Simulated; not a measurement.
# DyO6C3H3, PBE: a self-consistent calculation at fixed positions

Program: an electronic-structure code (development build), plane waves with its own PAW datasets. The cell is strained, with displaced atoms. It was generated, and needn't be a real material.

## Input

Lengths are in Å, energies in eV and positions fractional. Keys for the starting density, mixing and convergence are left out.

```yaml
crystal:
  lattice:
    - [5.240259, 3.081091, 1.306035]
    - [-5.212851, 3.01327, 1.352336]
    - [-0.04503, -6.1055, 1.354509]
  atoms:
    - { symbol: Dy, position: [0.058399, 0.083166, 0.052996] }
    - { symbol: O, position: [0.16085, 0.156181, 0.765697] }
    - { symbol: O, position: [0.807155, 0.2008, 0.20572] }
    - { symbol: O, position: [0.166463, 0.771507, 0.166237] }
    - { symbol: O, position: [0.464465, 0.459216, 0.725572] }
    - { symbol: O, position: [0.721548, 0.486041, 0.476376] }
    - { symbol: O, position: [0.497319, 0.742859, 0.484396] }
    - { symbol: C, position: [0.460666, 0.469829, 0.933458] }
    - { symbol: C, position: [0.937879, 0.468221, 0.480884] }
    - { symbol: C, position: [0.460527, 0.916836, 0.463886] }
    - { symbol: H, position: [0.687321, 0.683453, 0.2187] }
    - { symbol: H, position: [0.191553, 0.682009, 0.667208] }
    - { symbol: H, position: [0.692634, 0.237578, 0.706095] }
kpoints:
  mp_grid: { grid: [5, 5, 5], shift: [0.0, 0.0, 0.0] }
magnetization:
  spin_polarized: false
scf:
  occupations: { method: fermi_dirac }
  lower_state_search: "off"
hamiltonian:
  pseudopotentials: { kind: paw }
  xc: pbe
basis:
  ecutwfc: 420
```

## Result

- Free energy: -14807.6497 eV per cell, -1139.0500 eV per atom (its zero depends on the PAW datasets)
- Energy extrapolated to zero smearing: -14807.2388 eV per cell
- Valence electrons: 71
- k-points at the start of the run: 63
- Spin: not polarised

Electrons near each atom are the smooth valence density's integral over a sphere (radii in Å: Dy 1.40, O 0.95, C 1.06, H 0.66). The spheres may overlap, only waves up to 11 Å⁻¹ are summed, and the values aren't ionic charges.

| Atom | Electrons |
|---|---|
| Dy 1 | 17.71 |
| O 2 | 5.84 |
| O 3 | 5.96 |
| O 4 | 5.82 |
| O 5 | 5.90 |
| O 6 | 5.79 |
| O 7 | 6.03 |
| C 8 | 5.19 |
| C 9 | 5.32 |
| C 10 | 5.32 |
| H 11 | 0.92 |
| H 12 | 1.09 |
| H 13 | 0.77 |

Long-wave Fourier components of the smooth valence density, as its integral over the cell times exp(-iG·r), in electrons:

| h k l | d, Å | Re | Im |
|---|---|---|---|
| 1 0 -1 | 5.299 | 14.7 | -1.36 |
| 0 1 -1 | 5.240 | 14.0 | -3.42 |
| 1 -1 0 | 5.226 | 15.6 | 2.42 |
| 0 0 1 | 3.682 | 4.16 | -4.28 |
| 0 1 0 | 3.673 | 4.05 | -6.87 |
| 1 0 0 | 3.659 | 6.66 | -4.86 |
| 1 1 -2 | 3.051 | -1.89 | -4.47 |
| 2 -1 -1 | 3.042 | -0.46 | 1.37 |
| 1 -1 -1 | 3.029 | 13.8 | -9.55 |
| 1 1 -1 | 3.009 | 16.1 | 8.16 |
| 1 -2 1 | 3.009 | -1.31 | 4.04 |
| 1 -1 1 | 2.992 | 15.9 | 11.9 |
| 2 0 -2 | 2.650 | 20.5 | -1.69 |
| 1 0 -2 | 2.635 | 6.14 | 12.5 |

This state isn't known to be the ground state.
